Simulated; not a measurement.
# TeCu2NaPrO6, r2SCAN: a self-consistent calculation at fixed positions

Program: an electronic-structure code (development build), plane waves with its own PAW datasets. The cell is a crystal's, with a point defect. It was generated, and needn't be a real material.

## Input

Lengths are in Å, energies in eV and positions fractional. Keys for the starting density, mixing and convergence are left out.

```yaml
crystal:
  lattice:
    - [2.967981, 4.476346, 0.013782]
    - [2.939002, -4.457286, -0.054272]
    - [2.513378, -0.034655, -5.548374]
  atoms:
    - { symbol: Te, position: [0.995314, 0.040414, 0.978115] }
    - { symbol: Cu, position: [0.674967, 0.38421, 0.960491] }
    - { symbol: Cu, position: [0.33898, 0.731455, 0.030174] }
    - { symbol: Na, position: [0.145004, 0.810783, 0.512982] }
    - { symbol: Pr, position: [0.809289, 0.163449, 0.479453] }
    - { symbol: O, position: [0.336634, 0.000541, 0.774641] }
    - { symbol: O, position: [0.006498, 0.671258, 0.170066] }
    - { symbol: O, position: [0.643695, 0.944789, 0.255337] }
    - { symbol: O, position: [0.009044, 0.42321, 0.761367] }
    - { symbol: O, position: [0.776966, 0.813096, 0.820846] }
    - { symbol: O, position: [0.243738, 0.265448, 0.112812] }
kpoints:
  mp_grid: { grid: [4, 4, 3], shift: [0.5, 0.0, 0.5] }
magnetization:
  spin_polarized: false
scf:
  occupations: { method: methfessel_paxton, width: 0.0132 }
  lower_state_search: standard
hamiltonian:
  pseudopotentials: { kind: paw }
  xc: r2scan
basis:
  ecutwfc: 500
```

## Result

- Free energy: -32102.9558 eV per cell, -2918.4505 eV per atom (its zero depends on the PAW datasets)
- Energy extrapolated to zero smearing: -32102.9559 eV per cell
- Valence electrons: 112
- k-points at the start of the run: 24
- Spin: not polarised

Electrons near each atom are the smooth valence density's integral over a sphere (radii in Å: Te 1.40, Cu 1.40, Na 1.40, Pr 1.40, O 0.95). The spheres may overlap, only waves up to 11 Å⁻¹ are summed, and the values aren't ionic charges.

| Atom | Electrons |
|---|---|
| Te 1 | 14.78 |
| Cu 2 | 18.92 |
| Cu 3 | 19.66 |
| Na 4 | 8.65 |
| Pr 5 | 10.50 |
| O 6 | 5.74 |
| O 7 | 5.85 |
| O 8 | 5.74 |
| O 9 | 5.72 |
| O 10 | 5.80 |
| O 11 | 5.76 |

Long-wave Fourier components of the smooth valence density, as its integral over the cell times exp(-iG·r), in electrons:

| h k l | d, Å | Re | Im |
|---|---|---|---|
| 0 0 1 | 5.530 | 39.6 | 4.26 |
| 1 0 0 | 4.623 | 9.18 | 2.07 |
| 0 1 0 | 4.574 | 9.13 | 5.83 |
| 1 -1 0 | 4.466 | -16.2 | -1.69 |
| 0 1 1 | 4.401 | -4.77 | 1.20 |
| 1 0 1 | 4.392 | -12.8 | -0.34 |
| 1 -1 -1 | 3.501 | -2.70 | -4.22 |
| 1 -1 1 | 3.449 | 13.8 | -2.06 |
| 1 0 -1 | 3.056 | -4.42 | -4.39 |
| 0 1 -1 | 3.024 | -14.0 | 2.49 |
| 1 1 1 | 2.946 | 26.1 | -12.9 |
| 0 1 2 | 2.877 | 6.32 | 2.19 |
| 1 0 2 | 2.859 | -20.4 | -4.64 |
| 0 0 2 | 2.765 | 27.6 | 1.72 |

This state isn't known to be the ground state.
